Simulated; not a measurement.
# YKS2, Hartree-Fock: a self-consistent calculation at fixed positions

Program: an electronic-structure code (development build), plane waves with its own PAW datasets. The cell is strained, with displaced atoms. It was generated, and needn't be a real material.

## Input

Lengths are in Å, energies in eV and positions fractional. Keys for the starting density, mixing and convergence are left out.

```yaml
crystal:
  lattice:
    - [3.887836, 0.019776, 0.04537]
    - [-1.926792, 3.519237, 0.093203]
    - [0.070878, -2.110022, 7.063339]
  atoms:
    - { symbol: "Y", position: [0.433455, 0.974276, 0.480729] }
    - { symbol: K, position: [0.046802, 0.020476, 0.996853] }
    - { symbol: S, position: [0.194873, 0.413484, 0.684729] }
    - { symbol: S, position: [0.781202, 0.517366, 0.302808] }
kpoints:
  mp_grid: { grid: [3, 3, 2], shift: [0, 0, 0] }
magnetization:
  spin_polarized: false
scf:
  occupations: { method: fermi_dirac }
hamiltonian:
  pseudopotentials: { kind: paw }
  xc: hf
basis:
  ecutwfc: 420
```

## Result

The hybrid ran on the mesh above. Its free energy and density were then corrected to a 5×5×3 mesh, by adding the change that a PBE run showed between the two meshes.

- Free energy: -7111.2016 eV per cell, -1777.8004 eV per atom (its zero depends on the PAW datasets)
- Valence electrons: 32
- k-points at the start of the run: 10
- Spin: not polarised

Electrons near each atom are the smooth valence density's integral over a sphere (radii in Å: Y 1.40, K 1.40, S 1.32). The spheres may overlap, only waves up to 11 Å⁻¹ are summed, and the values aren't ionic charges.

| Atom | Electrons |
|---|---|
| Y 1 | 8.82 |
| K 2 | 7.86 |
| S 3 | 5.56 |
| S 4 | 5.63 |

Long-wave Fourier components of the smooth valence density, as the integral over the cell of the density times exp(-iG·r), in electrons:

| h k l | d, Å | Re | Im |
|---|---|---|---|
| 0 0 1 | 7.127 | -5.20 | -1.05 |
| 0 0 2 | 3.564 | 6.51 | 1.28 |
| 0 1 -1 | 3.440 | -0.04 | -1.03 |
| 0 1 0 | 3.414 | 5.12 | -1.17 |
| 1 0 0 | 3.401 | 1.84 | -3.87 |
| 1 -1 0 | 3.355 | 0.26 | -2.46 |
| 1 -1 1 | 3.221 | 4.66 | 1.91 |
| 1 0 -1 | 3.206 | 4.30 | -0.22 |
| 1 0 1 | 2.949 | 13.4 | 1.72 |
| 1 -1 -1 | 2.879 | 14.3 | -1.10 |
| 0 1 -2 | 2.856 | 14.2 | -0.55 |
| 0 1 1 | 2.813 | 3.15 | -1.04 |
| 1 -1 2 | 2.641 | 3.17 | -2.90 |
| 1 0 -2 | 2.604 | 1.71 | -2.24 |

This state isn't known to be the ground state.
